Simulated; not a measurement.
# As2Mn2Rb2, PBE: a self-consistent calculation at fixed positions

Program: an electronic-structure code (development build), plane waves with its own PAW datasets. The cell is strained, with displaced atoms. It was generated, and needn't be a real material.

## Input

Lengths are in Å, energies in eV and positions fractional. Keys for the starting density, mixing and convergence are left out.

```yaml
crystal:
  lattice:
    - [4.357145, 0.00816, 0.012927]
    - [0.00816, 4.345119, -0.01376]
    - [0.023691, -0.025219, 7.998195]
  atoms:
    - { symbol: As, position: [0.004826, 0.499241, 0.172735] }
    - { symbol: As, position: [0.525476, 0.024184, 0.817084] }
    - { symbol: Mn, position: [0.020842, 0.02003, 0.000946] }
    - { symbol: Mn, position: [0.499759, 0.494354, 0.000687] }
    - { symbol: Rb, position: [0.009535, 0.494341, 0.644976] }
    - { symbol: Rb, position: [0.49645, 0.010722, 0.347456] }
kpoints:
  mp_grid: { grid: [4, 4, 3], shift: [0.5, 0.5, 0.5] }
magnetization:
  spin_polarized: false
scf:
  occupations: { method: fermi_dirac }
  lower_state_search: "off"
hamiltonian:
  pseudopotentials: { kind: paw }
  xc: pbe
basis:
  ecutwfc: 420
```

## Result

- Free energy: -24043.9586 eV per cell, -4007.3264 eV per atom (its zero depends on the PAW datasets)
- Energy extrapolated to zero smearing: -24043.7974 eV per cell
- Valence electrons: 78
- k-points at the start of the run: 24
- Spin: not polarised

Electrons near each atom are the smooth valence density's integral over a sphere (radii in Å: As 1.40, Mn 1.40, Rb 1.40). The spheres may overlap, only waves up to 11 Å⁻¹ are summed, and the values aren't ionic charges.

| Atom | Electrons |
|---|---|
| As 1 | 14.13 |
| As 2 | 14.08 |
| Mn 3 | 14.26 |
| Mn 4 | 14.27 |
| Rb 5 | 7.50 |
| Rb 6 | 7.50 |

Long-wave Fourier components of the smooth valence density, as its integral over the cell times exp(-iG·r), in electrons:

| h k l | d, Å | Re | Im |
|---|---|---|---|
| 0 0 1 | 7.998 | 31.5 | 0.04 |
| 1 0 0 | 4.357 | 0.03 | -0.56 |
| 0 1 0 | 4.345 | -0.24 | -4.55 |
| 0 0 2 | 3.999 | 5.96 | -1.34 |
| 1 0 1 | 3.836 | -1.43 | -12.8 |
| 0 1 -1 | 3.828 | -1.99 | -14.4 |
| 1 0 -1 | 3.817 | 2.27 | 11.4 |
| 0 1 1 | 3.808 | 0.80 | 9.72 |
| 1 1 0 | 3.083 | -7.93 | 1.44 |
| 1 -1 0 | 3.071 | -8.00 | 0.06 |
| 1 0 2 | 2.955 | -0.40 | -25.4 |
| 0 1 -2 | 2.952 | -2.54 | -23.7 |
| 1 0 -2 | 2.938 | 2.78 | 21.0 |
| 0 1 2 | 2.933 | -0.18 | 22.5 |

This state isn't known to be the ground state.
